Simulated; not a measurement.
# LaFe2O4, r2SCAN with spin-orbit coupling: a self-consistent calculation at fixed positions

Program: an electronic-structure code (development build), plane waves with its own PAW datasets. The cell is a known structure type with other elements put in, then strained and with its atoms displaced. It was generated, and needn't be a real material.

## Input

Lengths are in Å, energies in eV and positions fractional. Keys for the starting density, mixing and convergence are left out.

```yaml
crystal:
  lattice:
    - [3.652291, 0.005087, 0.032179]
    - [-1.82174, 3.098701, -0.010961]
    - [-1.746896, 1.045514, 8.7146]
  atoms:
    - { symbol: La, position: [0.984977, 0.952749, 0.971465] }
    - { symbol: Fe, position: [0.293678, 0.833361, 0.645582], spin: 4, spin_axis: [-0.1952, 0.11683, 0.97378] }
    - { symbol: Fe, position: [0.692582, 0.18828, 0.351453], spin: -4, spin_axis: [-0.1952, 0.11683, 0.97378] }
    - { symbol: O, position: [0.281392, 0.696602, 0.882923] }
    - { symbol: O, position: [0.690945, 0.306552, 0.128702] }
    - { symbol: O, position: [0.097184, 0.852857, 0.412579] }
    - { symbol: O, position: [0.866685, 0.096179, 0.61089] }
kpoints:
  mp_grid: { grid: [6, 6, 2], shift: [0.5, 0.0, 0.0] }
magnetization:
  noncollinear: true
  spin_orbit: true
scf:
  occupations: { method: fermi_dirac }
hamiltonian:
  pseudopotentials: { kind: paw_fr }
  xc: r2scan
basis:
  ecutwfc: 500
```

## Result

- Free energy: -17497.7930 eV per cell, -2499.6847 eV per atom (its zero depends on the PAW datasets)
- Energy extrapolated to zero smearing: -17497.7490 eV per cell
- Valence electrons: 67
- k-points at the start of the run: 72
- Spin: spinor wavefunctions
- Total spin moment of the cell: about (0.0, 0.0, -0.1) μB

Electrons near each atom are the smooth valence density's integral over a sphere (radii in Å: La 1.40, Fe 1.40, O 0.95). The spheres may overlap, only waves up to 11 Å⁻¹ are summed, and the values aren't ionic charges. The spin moments are the program's own, under a smooth weight round each atom that overlaps its neighbours', so an atom can show some of a neighbour's spin and they needn't add up to the total.

| Atom | Electrons | Spin moment (x, y, z), μB |
|---|---|---|
| La 1 | 8.54 | 0.00, 0.00, -0.01 |
| Fe 2 | 15.47 | -0.71, 0.43, 3.57 |
| Fe 3 | 15.20 | 0.73, -0.44, -3.65 |
| O 4 | 5.87 | -0.03, 0.02, 0.14 |
| O 5 | 5.71 | 0.06, -0.04, -0.30 |
| O 6 | 5.65 | 0.06, -0.04, -0.30 |
| O 7 | 5.67 | -0.10, 0.06, 0.50 |

Long-wave Fourier components of the smooth valence density, as its integral over the cell times exp(-iG·r), in electrons:

| h k l | d, Å | Re | Im |
|---|---|---|---|
| 0 0 1 | 8.728 | -9.97 | 1.89 |
| 0 0 2 | 4.364 | 2.58 | 1.54 |
| 1 0 0 | 3.135 | 1.54 | 0.62 |
| 1 -1 -1 | 3.116 | 18.4 | -0.52 |
| 0 1 0 | 3.079 | 17.5 | 1.70 |
| 1 -1 0 | 3.066 | -24.9 | -4.07 |
| 1 0 -1 | 3.051 | -18.7 | -2.14 |
| 0 1 1 | 3.020 | -28.3 | 3.46 |
| 0 0 3 | 2.909 | 20.5 | 2.69 |
| 1 0 1 | 2.858 | 19.7 | 1.97 |
| 1 -1 -2 | 2.818 | 8.79 | -1.09 |
| 0 1 -1 | 2.799 | 8.62 | -2.28 |
| 1 -1 1 | 2.711 | 4.41 | 1.85 |
| 1 0 -2 | 2.680 | 13.0 | -2.54 |

This state isn't known to be the ground state.
